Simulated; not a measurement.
# Se8Hg2Ge2Au4, PBE: a self-consistent calculation at fixed positions

Program: an electronic-structure code (development build), plane waves with its own PAW datasets. The cell is a known structure type with other elements put in, at an estimated volume. It was generated, and needn't be a real material.

## Input

Lengths are in Å, energies in eV and positions fractional. Keys for the starting density, mixing and convergence are left out.

```yaml
crystal:
  lattice:
    - [8.317828, 0.0, 0.0]
    - [0.0, 7.215797, 0.0]
    - [0.0, 0.0, 6.871817]
  atoms:
    - { symbol: Se, position: [0.0, 0.637, 0.148] }
    - { symbol: Se, position: [0.5, 0.363, 0.648] }
    - { symbol: Hg, position: [0.0, 0.6398, 0.53] }
    - { symbol: Hg, position: [0.5, 0.3602, 0.03] }
    - { symbol: Se, position: [0.256, 0.178, 0.13] }
    - { symbol: Se, position: [0.244, 0.822, 0.63] }
    - { symbol: Se, position: [0.744, 0.178, 0.13] }
    - { symbol: Se, position: [0.756, 0.822, 0.63] }
    - { symbol: Ge, position: [0.0, 0.339, 0.03] }
    - { symbol: Ge, position: [0.5, 0.661, 0.53] }
    - { symbol: Au, position: [0.2505, 0.1579, 0.502] }
    - { symbol: Au, position: [0.2495, 0.8421, 0.002] }
    - { symbol: Au, position: [0.7495, 0.1579, 0.502] }
    - { symbol: Au, position: [0.7505, 0.8421, 0.002] }
    - { symbol: Se, position: [0.0, 0.32, 0.663] }
    - { symbol: Se, position: [0.5, 0.68, 0.163] }
kpoints:
  mp_grid: { grid: [2, 3, 3], shift: [0.5, 0.0, 0.0] }
magnetization:
  spin_polarized: false
scf:
  occupations: { method: fermi_dirac }
  lower_state_search: "off"
hamiltonian:
  pseudopotentials: { kind: paw }
  xc: pbe
basis:
  ecutwfc: 420
```

## Result

- Free energy: -132567.1263 eV per cell, -8285.4454 eV per atom (its zero depends on the PAW datasets)
- Energy extrapolated to zero smearing: -132567.1102 eV per cell
- Valence electrons: 272
- k-points at the start of the run: 4
- Spin: not polarised

Electrons near each atom are the smooth valence density's integral over a sphere (radii in Å: Se 1.40, Hg 1.40, Ge 1.40, Au 1.40). The spheres may overlap, only waves up to 11 Å⁻¹ are summed, and the values aren't ionic charges.

| Atom | Electrons |
|---|---|
| Se 1 | 15.09 |
| Se 2 | 15.09 |
| Hg 3 | 18.78 |
| Hg 4 | 18.78 |
| Se 5 | 15.13 |
| Se 6 | 15.13 |
| Se 7 | 15.13 |
| Se 8 | 15.13 |
| Ge 9 | 12.94 |
| Ge 10 | 12.94 |
| Au 11 | 17.85 |
| Au 12 | 17.85 |
| Au 13 | 17.85 |
| Au 14 | 17.85 |
| Se 15 | 15.11 |
| Se 16 | 15.11 |

Long-wave Fourier components of the smooth valence density, as its integral over the cell times exp(-iG·r), in electrons:

| h k l | d, Å | Re | Im |
|---|---|---|---|
| 0 1 0 | 7.216 | -4.95 | 0.00 |
| 1 1 0 | 5.451 | 0.00 | 3.66 |
| 1 -1 0 | 5.451 | 0.00 | -3.66 |
| 1 0 1 | 5.298 | -8.59 | 4.81 |
| 1 0 -1 | 5.298 | -8.59 | -4.81 |
| 0 1 1 | 4.976 | -5.85 | -0.21 |
| 0 1 -1 | 4.976 | 5.85 | -0.21 |
| 1 1 1 | 4.270 | 2.92 | 3.24 |
| 1 1 -1 | 4.270 | 2.92 | -3.24 |
| 1 -1 1 | 4.270 | 2.92 | 3.24 |
| 1 -1 -1 | 4.270 | 2.92 | -3.24 |
| 2 0 0 | 4.159 | -5.48 | 0.00 |
| 0 2 0 | 3.608 | -84.7 | 0.00 |
| 2 1 0 | 3.603 | -106 | 0.00 |

This state isn't known to be the ground state.
